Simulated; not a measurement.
# BaMnO3, r2SCAN: a self-consistent calculation at fixed positions

Program: an electronic-structure code (development build), plane waves with its own PAW datasets. The cell is a known structure type with other elements put in, at an estimated volume. It was generated, and needn't be a real material.

## Input

Lengths are in Å, energies in eV and positions fractional. Keys for the starting density, mixing and convergence are left out.

```yaml
crystal:
  lattice:
    - [4.01586405, 0.0, 0.0]
    - [0.01079701, 4.01585397, 0.0]
    - [0.01079701, 0.01076676, 4.01583381]
  atoms:
    - { symbol: Ba, position: [0.0, 0.0, 0.0] }
    - { symbol: Mn, position: [0.4864, 0.4864, 0.4864] }
    - { symbol: O, position: [0.5093, 0.5093, 0.0181] }
    - { symbol: O, position: [0.0181, 0.5093, 0.5093] }
    - { symbol: O, position: [0.5093, 0.0181, 0.5093] }
kpoints:
  mp_grid: { grid: [5, 5, 5], shift: [0.5, 0.5, 0.5] }
magnetization:
  spin_polarized: false
scf:
  occupations: { method: fermi_dirac, width: 0.0371 }
  lower_state_search: "off"
hamiltonian:
  pseudopotentials: { kind: paw }
  xc: r2scan
basis:
  ecutwfc: 500
```

## Result

- Free energy: -11576.6829 eV per cell, -2315.3366 eV per atom (its zero depends on the PAW datasets)
- Energy extrapolated to zero smearing: -11576.6687 eV per cell
- Valence electrons: 43
- k-points at the start of the run: 19
- Spin: not polarised

Electrons near each atom are the smooth valence density's integral over a sphere (radii in Å: Ba 1.40, Mn 1.40, O 0.95). The spheres may overlap, only waves up to 11 Å⁻¹ are summed, and the values aren't ionic charges.

| Atom | Electrons |
|---|---|
| Ba 1 | 7.39 |
| Mn 2 | 15.15 |
| O 3 | 5.65 |
| O 4 | 5.65 |
| O 5 | 5.65 |

Long-wave Fourier components of the smooth valence density, as the integral over the cell of the density times exp(-iG·r), in electrons:

| h k l | d, Å | Re | Im |
|---|---|---|---|
| 0 0 1 | 4.016 | -11.6 | -1.00 |
| 1 0 0 | 4.016 | -11.6 | -1.00 |
| 0 1 0 | 4.016 | -11.6 | -1.00 |
| 0 1 1 | 2.843 | 8.56 | 2.71 |
| 1 0 1 | 2.843 | 8.56 | 2.71 |
| 1 1 0 | 2.843 | 8.56 | 2.71 |
| 0 1 -1 | 2.836 | 8.59 | 0.00 |
| 1 0 -1 | 2.836 | 8.59 | 0.00 |
| 1 -1 0 | 2.836 | 8.59 | 0.00 |
| 1 1 1 | 2.325 | 4.16 | -4.74 |
| 1 1 -1 | 2.317 | 4.11 | -1.59 |
| 1 -1 1 | 2.317 | 4.11 | -1.59 |
| 1 -1 -1 | 2.317 | 4.11 | 1.59 |
| 0 0 2 | 2.008 | 17.2 | -0.12 |

This state isn't known to be the ground state. Spin polarisation was switched off, and a magnetic state may lie much lower.
